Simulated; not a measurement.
# F6CdPt, PBEsol: a self-consistent calculation at fixed positions

Program: an electronic-structure code (development build), plane waves with its own PAW datasets. The cell is a known structure type with other elements put in, then strained and with its atoms displaced. It was generated, and needn't be a real material.

## Input

Lengths are in Å, energies in eV and positions fractional. Keys for the starting density, mixing and convergence are left out.

```yaml
crystal:
  lattice:
    - [5.233814, -0.021698, -0.120429]
    - [-2.635698, 4.395762, -0.037665]
    - [-2.736883, 1.365769, 4.961762]
  atoms:
    - { symbol: F, position: [0.24912, 0.082845, 0.747534] }
    - { symbol: F, position: [0.911141, 0.399987, 0.748953] }
    - { symbol: F, position: [0.579091, 0.742626, 0.762555] }
    - { symbol: F, position: [0.739037, 0.900666, 0.250456] }
    - { symbol: F, position: [0.082747, 0.571092, 0.250616] }
    - { symbol: F, position: [0.429937, 0.256351, 0.246899] }
    - { symbol: Cd, position: [0.496868, 0.500482, 0.50502] }
    - { symbol: Pt, position: [0.998911, 0.999185, 0.993955] }
kpoints:
  mp_grid: { grid: [4, 4, 4], shift: [0.5, 0.5, 0.0] }
magnetization:
  spin_polarized: false
scf:
  occupations: { method: fermi_dirac }
  lower_state_search: "off"
hamiltonian:
  pseudopotentials: { kind: paw }
  xc: pbesol
basis:
  ecutwfc: 420
```

## Result

- Free energy: -25365.2632 eV per cell, -3170.6579 eV per atom (its zero depends on the PAW datasets)
- Energy extrapolated to zero smearing: -25365.2600 eV per cell
- Valence electrons: 80
- k-points at the start of the run: 32
- Spin: not polarised

Electrons near each atom are the smooth valence density's integral over a sphere (radii in Å: F 0.96, Cd 1.40, Pt 1.40). The spheres may overlap, only waves up to 11 Å⁻¹ are summed, and the values aren't ionic charges.

| Atom | Electrons |
|---|---|
| F 1 | 6.60 |
| F 2 | 6.64 |
| F 3 | 6.67 |
| F 4 | 6.60 |
| F 5 | 6.63 |
| F 6 | 6.63 |
| Cd 7 | 18.95 |
| Pt 8 | 16.61 |

Long-wave Fourier components of the smooth valence density, as the integral over the cell of the density times exp(-iG·r), in electrons:

| h k l | d, Å | Re | Im |
|---|---|---|---|
| 0 0 1 | 4.927 | -1.98 | 1.00 |
| 1 -1 -1 | 4.335 | -2.10 | -1.16 |
| 0 1 0 | 4.253 | -3.30 | -0.32 |
| 1 0 0 | 4.208 | -3.39 | 0.28 |
| 1 0 -1 | 3.935 | 27.1 | 0.13 |
| 1 -1 0 | 3.821 | 27.9 | 0.95 |
| 0 1 1 | 3.698 | 27.9 | 1.27 |
| 0 1 -1 | 2.888 | 22.6 | -0.37 |
| 1 -1 -2 | 2.883 | 24.2 | -0.39 |
| 1 0 1 | 2.765 | 22.3 | 0.92 |
| 2 -1 -1 | 2.615 | 5.65 | 1.00 |
| 1 -2 -1 | 2.561 | 6.89 | 1.49 |
| 1 0 -2 | 2.539 | -1.78 | -1.47 |
| 1 1 0 | 2.539 | 6.77 | -0.59 |

This state isn't known to be the ground state.
